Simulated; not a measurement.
# CrSe2, a composed functional: a self-consistent calculation at fixed positions

Program: an electronic-structure code (development build), plane waves with its own PAW datasets. The cell is a known structure type with other elements put in, at an estimated volume. It was generated, and needn't be a real material.

## Input

Lengths are in Å, energies in eV and positions fractional. Keys for the starting density, mixing and convergence are left out.

```yaml
crystal:
  lattice:
    - [1.77389464, 3.07247217, 0.0]
    - [-1.77389464, 3.07247217, 0.0]
    - [0.0, 0.0, 5.71314052]
  atoms:
    - { symbol: Cr, position: [0.0, 0.0, 0.0], spin: 3.0 }
    - { symbol: Se, position: [0.3333, 0.3334, 0.25], spin: 0.0 }
    - { symbol: Se, position: [0.6667, 0.6666, 0.75], spin: 0.0 }
kpoints:
  mp_grid: { grid: [4, 4, 2], shift: [0, 0, 0] }
magnetization:
  spin_polarized: true
scf:
  occupations: { method: gaussian, width: 0.201 }
hamiltonian:
  pseudopotentials: { kind: paw }
  xc:
    exchange: pbe
    correlation: pbe
    exx: { coeff: 0.376, omega: 0.234 }
basis:
  ecutwfc: 420
```

## Result

The hybrid ran on the mesh above. Its free energy and density were then corrected to a 6×6×3 mesh, by adding the change that a PBE run showed between the two meshes.

- Free energy: -14320.7057 eV per cell, -4773.5686 eV per atom (its zero depends on the PAW datasets)
- Valence electrons: 46
- k-points at the start of the run: 14
- Spin: collinear
- Total spin moment of the cell: about 2.3 μB

Electrons near each atom are the smooth valence density's integral over a sphere (radii in Å: Cr 1.40, Se 1.40). The spheres may overlap, only waves up to 11 Å⁻¹ are summed, and the values aren't ionic charges. The spin moments are the program's own, from other spheres that don't overlap.

| Atom | Electrons | Spin moment, μB |
|---|---|---|
| Cr 1 | 13.38 | 3.00 |
| Se 2 | 15.02 | -0.34 |
| Se 3 | 15.02 | -0.34 |

Long-wave Fourier components of the smooth valence density, as its integral over the cell times exp(-iG·r), in electrons:

| h k l | d, Å | Re | Im |
|---|---|---|---|
| 0 0 1 | 5.713 | 12.2 | 0.00 |
| 0 1 0 | 3.072 | -1.56 | 0.00 |
| 1 1 0 | 3.072 | -1.55 | 0.00 |
| 1 0 0 | 3.072 | -1.55 | 0.00 |
| 0 0 2 | 2.857 | -11.9 | 0.00 |
| 0 1 1 | 2.706 | -8.86 | 0.00 |
| 0 1 -1 | 2.706 | 26.1 | 0.00 |
| 1 0 1 | 2.706 | -8.87 | 0.00 |
| 1 0 -1 | 2.706 | 26.2 | 0.00 |
| 1 1 1 | 2.706 | 26.2 | 0.00 |
| 1 1 -1 | 2.706 | -8.87 | 0.00 |
| 0 1 2 | 2.092 | 15.0 | 0.00 |
| 0 1 -2 | 2.092 | 15.1 | 0.00 |
| 1 1 2 | 2.092 | 15.1 | 0.00 |

This state isn't known to be the ground state.
